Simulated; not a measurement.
# PdCs2I6, r2SCAN: a self-consistent calculation at fixed positions

Program: an electronic-structure code (development build), plane waves with its own PAW datasets. The cell is strained, with displaced atoms. It was generated, and needn't be a real material.

## Input

Lengths are in Å, energies in eV and positions fractional. Keys for the starting density, mixing and convergence are left out.

```yaml
crystal:
  lattice:
    - [0.178286, 5.729289, 5.78751]
    - [5.920386, 0.162442, 5.803354]
    - [5.983065, 5.807813, 0.099762]
  atoms:
    - { symbol: Pd, position: [0.024244, 0.97401, 0.03143] }
    - { symbol: Cs, position: [0.217748, 0.276705, 0.29884] }
    - { symbol: Cs, position: [0.730986, 0.707973, 0.744308] }
    - { symbol: I, position: [0.74385, 0.257314, 0.22304] }
    - { symbol: I, position: [0.210968, 0.753475, 0.259254] }
    - { symbol: I, position: [0.211429, 0.737151, 0.749521] }
    - { symbol: I, position: [0.670127, 0.240871, 0.792219] }
    - { symbol: I, position: [0.221037, 0.228923, 0.765705] }
    - { symbol: I, position: [0.810932, 0.790059, 0.157345] }
kpoints:
  mp_grid: { grid: [3, 3, 3], shift: [0.5, 0.5, 0.0] }
magnetization:
  spin_polarized: false
scf:
  occupations: { method: fermi_dirac }
  lower_state_search: "off"
hamiltonian:
  pseudopotentials: { kind: paw }
  xc: r2scan
basis:
  ecutwfc: 500
```

## Result

- Free energy: -63531.7525 eV per cell, -7059.0836 eV per atom (its zero depends on the PAW datasets)
- Energy extrapolated to zero smearing: -63531.6442 eV per cell
- Valence electrons: 138
- k-points at the start of the run: 14
- Spin: not polarised

Electrons near each atom are the smooth valence density's integral over a sphere (radii in Å: Pd 1.40, Cs 1.40, I 1.40). The spheres may overlap, only waves up to 11 Å⁻¹ are summed, and the values aren't ionic charges.

| Atom | Electrons |
|---|---|
| Pd 1 | 17.53 |
| Cs 2 | 6.68 |
| Cs 3 | 6.67 |
| I 4 | 15.06 |
| I 5 | 15.20 |
| I 6 | 15.02 |
| I 7 | 15.03 |
| I 8 | 15.11 |
| I 9 | 15.19 |

Long-wave Fourier components of the smooth valence density, as its integral over the cell times exp(-iG·r), in electrons:

| h k l | d, Å | Re | Im |
|---|---|---|---|
| 1 1 1 | 6.824 | 20.5 | -3.36 |
| 0 0 1 | 6.669 | 28.9 | -0.63 |
| 0 1 0 | 6.572 | 18.1 | 1.98 |
| 1 0 0 | 6.551 | 24.3 | -4.17 |
| 0 1 1 | 5.858 | 31.9 | -1.50 |
| 1 1 0 | 5.744 | 32.7 | 17.1 |
| 1 0 1 | 5.683 | 30.6 | -1.28 |
| 1 1 2 | 4.166 | -4.38 | -7.98 |
| 1 2 1 | 4.142 | -1.71 | -0.22 |
| 2 1 1 | 4.069 | 1.50 | -6.94 |
| 1 0 -1 | 4.062 | -0.19 | 21.2 |
| 0 1 -1 | 4.012 | 1.76 | 6.84 |
| 1 -1 0 | 3.997 | -1.26 | -16.0 |
| 1 2 2 | 3.582 | 8.43 | -2.37 |

This state isn't known to be the ground state.
